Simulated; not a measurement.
# Ca2PbSiSe4, a composed functional: a self-consistent calculation at fixed positions

Program: an electronic-structure code (development build), plane waves with its own PAW datasets. The cell is a known structure type with other elements put in, at an estimated volume. It was generated, and needn't be a real material.

## Input

Lengths are in Å, energies in eV and positions fractional. Keys for the starting density, mixing and convergence are left out.

```yaml
crystal:
  lattice:
    - [-3.529512, 3.529512, 4.224021]
    - [3.529512, -3.529512, 4.224021]
    - [3.529512, 3.529512, -4.224021]
  atoms:
    - { symbol: Ca, position: [0.75, 0.25, 0.5] }
    - { symbol: Ca, position: [0.25, 0.75, 0.5] }
    - { symbol: Pb, position: [0.5, 0.5, 0.0] }
    - { symbol: Si, position: [0.0, 0.0, 0.0] }
    - { symbol: Se, position: [0.34781, 0.34781, 0.38182] }
    - { symbol: Se, position: [0.65219, 0.03401, 0.0] }
    - { symbol: Se, position: [0.96599, 0.96599, 0.61818] }
    - { symbol: Se, position: [0.03401, 0.65219, 0.0] }
kpoints:
  mp_grid: { grid: [4, 4, 4], shift: [0.0, 0.0, 0.0] }
magnetization:
  spin_polarized: false
scf:
  occupations: { method: fermi_dirac }
  lower_state_search: "off"
hamiltonian:
  pseudopotentials: { kind: paw }
  xc: { exchange: r2scan, correlation: pbesol }
basis:
  ecutwfc: 500
```

## Result

- Free energy: -38170.6051 eV per cell, -4771.3256 eV per atom (its zero depends on the PAW datasets)
- Energy extrapolated to zero smearing: -38170.5429 eV per cell
- Valence electrons: 102
- k-points at the start of the run: 13
- Spin: not polarised

Electrons near each atom are the smooth valence density's integral over a sphere (radii in Å: Ca 1.40, Pb 1.40, Si 1.40, Se 1.40). The spheres may overlap, only waves up to 11 Å⁻¹ are summed, and the values aren't ionic charges.

| Atom | Electrons |
|---|---|
| Ca 1 | 8.61 |
| Ca 2 | 8.61 |
| Pb 3 | 11.85 |
| Si 4 | 3.53 |
| Se 5 | 15.24 |
| Se 6 | 15.24 |
| Se 7 | 15.24 |
| Se 8 | 15.24 |

Long-wave Fourier components of the smooth valence density, as its integral over the cell times exp(-iG·r), in electrons:

| h k l | d, Å | Re | Im |
|---|---|---|---|
| 0 1 -1 | 5.417 | 2.65 | 0.00 |
| 1 0 0 | 5.417 | 2.65 | 0.00 |
| 0 1 0 | 5.417 | 2.65 | 0.00 |
| 1 0 -1 | 5.417 | 2.65 | 0.00 |
| 0 0 1 | 4.992 | 5.18 | 0.00 |
| 1 -1 0 | 4.992 | 5.18 | 0.00 |
| 1 1 -1 | 4.224 | -22.8 | 0.00 |
| 1 -1 1 | 3.530 | -12.9 | 0.00 |
| 1 -1 -1 | 3.530 | -12.9 | 0.00 |
| 0 2 -1 | 3.224 | 18.8 | -36.7 |
| 2 0 -1 | 3.224 | 18.8 | -36.7 |
| 1 1 0 | 3.224 | 18.8 | 36.7 |
| 1 1 -2 | 3.224 | 18.8 | 36.7 |
| 0 1 -2 | 2.957 | -12.8 | 22.9 |

This state isn't known to be the ground state.
